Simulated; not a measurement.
# Gd4Mo2H4C2, r2SCAN: a self-consistent calculation at fixed positions

Program: an electronic-structure code (development build), plane waves with its own PAW datasets. The cell is a known structure type with other elements put in, at an estimated volume. It was generated, and needn't be a real material.

## Input

Lengths are in Å, energies in eV and positions fractional. Keys for the starting density, mixing and convergence are left out.

```yaml
crystal:
  lattice:
    - [6.543491, 0.0, 0.0]
    - [0.0, 6.543491, 0.0]
    - [0.0, 0.0, 3.931053]
  atoms:
    - { symbol: Gd, position: [0.17667, 0.67667, 0.5] }
    - { symbol: Gd, position: [0.32333, 0.17667, 0.5] }
    - { symbol: Gd, position: [0.82333, 0.32333, 0.5] }
    - { symbol: Gd, position: [0.67667, 0.82333, 0.5] }
    - { symbol: Mo, position: [0.0, 0.0, 0.0] }
    - { symbol: Mo, position: [0.5, 0.5, 0.0] }
    - { symbol: H, position: [0.37504, 0.87504, 0.0] }
    - { symbol: H, position: [0.12496, 0.37504, 0.0] }
    - { symbol: H, position: [0.62496, 0.12496, 0.0] }
    - { symbol: H, position: [0.87504, 0.62496, 0.0] }
    - { symbol: C, position: [0.0, 0.0, 0.5] }
    - { symbol: C, position: [0.5, 0.5, 0.5] }
kpoints:
  mp_grid: { grid: [3, 3, 5], shift: [0.5, 0.5, 0.0] }
magnetization:
  spin_polarized: false
scf:
  occupations: { method: fermi_dirac }
hamiltonian:
  pseudopotentials: { kind: paw }
  xc: r2scan
basis:
  ecutwfc: 500
```

## Result

- Free energy: -47853.6410 eV per cell, -3987.8034 eV per atom (its zero depends on the PAW datasets)
- Energy extrapolated to zero smearing: -47853.4092 eV per cell
- Valence electrons: 112
- k-points at the start of the run: 23 (the crystal's symmetry wasn't imposed)
- Spin: not polarised

Electrons near each atom are the smooth valence density's integral over a sphere (radii in Å: Gd 1.40, Mo 1.40, H 0.66, C 1.06). The spheres may overlap, only waves up to 11 Å⁻¹ are summed, and the values aren't ionic charges.

| Atom | Electrons |
|---|---|
| Gd 1 | 16.06 |
| Gd 2 | 16.06 |
| Gd 3 | 16.06 |
| Gd 4 | 16.06 |
| Mo 5 | 13.08 |
| Mo 6 | 13.08 |
| H 7 | 0.57 |
| H 8 | 0.57 |
| H 9 | 0.57 |
| H 10 | 0.57 |
| C 11 | 4.18 |
| C 12 | 4.18 |

Long-wave Fourier components of the smooth valence density, as its integral over the cell times exp(-iG·r), in electrons:

| h k l | d, Å | Re | Im |
|---|---|---|---|
| 1 1 0 | 4.627 | 15.5 | 0.00 |
| 1 -1 0 | 4.627 | 15.5 | 0.00 |
| 0 0 1 | 3.931 | -34.5 | 0.00 |
| 0 2 0 | 3.272 | -5.23 | 0.00 |
| 2 0 0 | 3.272 | -5.23 | 0.00 |
| 1 1 1 | 2.996 | 17.3 | 0.00 |
| 1 1 -1 | 2.996 | 17.3 | 0.00 |
| 1 -1 1 | 2.996 | 17.3 | 0.00 |
| 1 -1 -1 | 2.996 | 17.3 | 0.00 |
| 1 2 0 | 2.926 | -27.7 | 0.00 |
| 1 -2 0 | 2.926 | 27.7 | 0.00 |
| 2 1 0 | 2.926 | 27.7 | 0.00 |
| 2 -1 0 | 2.926 | -27.7 | 0.00 |
| 0 2 1 | 2.515 | 30.1 | -0.05 |

This state isn't known to be the ground state.
